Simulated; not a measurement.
# Mg2C2Ni6, PBE: a self-consistent calculation at fixed positions

Program: an electronic-structure code (development build), plane waves with its own PAW datasets. The cell is strained, with displaced atoms. It was generated, and needn't be a real material.

## Input

Lengths are in Å, energies in eV and positions fractional. Keys for the starting density, mixing and convergence are left out.

```yaml
crystal:
  lattice:
    - [3.782224, -0.038872, -3.799641]
    - [-0.031849, 3.824877, 0.007023]
    - [3.759928, -0.024826, 3.777345]
  atoms:
    - { symbol: Mg, position: [0.025889, 0.063392, 0.016222] }
    - { symbol: Mg, position: [0.489223, 0.054195, 0.429233] }
    - { symbol: C, position: [0.008307, 0.468079, 0.494123] }
    - { symbol: C, position: [0.572361, 0.467399, 0.99442] }
    - { symbol: Ni, position: [0.284645, 0.467453, 0.743057] }
    - { symbol: Ni, position: [0.813156, 0.460168, 0.27105] }
    - { symbol: Ni, position: [0.006193, 0.982372, 0.529] }
    - { symbol: Ni, position: [0.459648, 0.060099, 0.970177] }
    - { symbol: Ni, position: [0.2856, 0.551582, 0.275496] }
    - { symbol: Ni, position: [0.760949, 0.425326, 0.756554] }
kpoints:
  mp_grid: { grid: [4, 5, 4], shift: [0.5, 0.5, 0.0] }
magnetization:
  spin_polarized: false
scf:
  occupations: { method: fermi_dirac, width: 0.0236 }
  lower_state_search: "off"
hamiltonian:
  pseudopotentials: { kind: paw }
  xc: pbe
total_charge: -1
basis:
  ecutwfc: 420
```

## Result

- Free energy: -39370.2794 eV per cell, -3937.0279 eV per atom (its zero depends on the PAW datasets)
- Energy extrapolated to zero smearing: -39370.2761 eV per cell
- Valence electrons: 137
- k-points at the start of the run: 40
- Spin: not polarised

Electrons near each atom are the smooth valence density's integral over a sphere (radii in Å: Mg 1.40, C 1.06, Ni 1.38). The spheres may overlap, only waves up to 11 Å⁻¹ are summed, and the values aren't ionic charges.

| Atom | Electrons |
|---|---|
| Mg 1 | 9.49 |
| Mg 2 | 9.53 |
| C 3 | 4.58 |
| C 4 | 4.48 |
| Ni 5 | 18.29 |
| Ni 6 | 18.90 |
| Ni 7 | 18.35 |
| Ni 8 | 18.61 |
| Ni 9 | 18.22 |
| Ni 10 | 18.76 |

Long-wave Fourier components of the smooth valence density, as its integral over the cell times exp(-iG·r), in electrons:

| h k l | d, Å | Re | Im |
|---|---|---|---|
| 1 0 0 | 5.361 | 1.02 | -6.01 |
| 0 0 1 | 5.329 | -4.03 | 1.69 |
| 0 1 0 | 3.825 | -18.9 | -19.6 |
| 1 0 -1 | 3.788 | -18.9 | 1.52 |
| 1 0 1 | 3.771 | -20.2 | -3.04 |
| 1 -1 0 | 3.135 | -8.72 | -8.91 |
| 0 1 -1 | 3.121 | -5.88 | -9.29 |
| 0 1 1 | 3.094 | 12.9 | -5.90 |
| 1 1 0 | 3.092 | 9.95 | -0.94 |
| 1 -1 1 | 2.708 | -3.70 | 5.17 |
| 1 -1 -1 | 2.696 | -8.96 | -15.3 |
| 1 1 -1 | 2.687 | -7.47 | -8.65 |
| 2 0 0 | 2.680 | -4.69 | 24.1 |
| 0 0 2 | 2.665 | -11.4 | 11.7 |

This state isn't known to be the ground state.
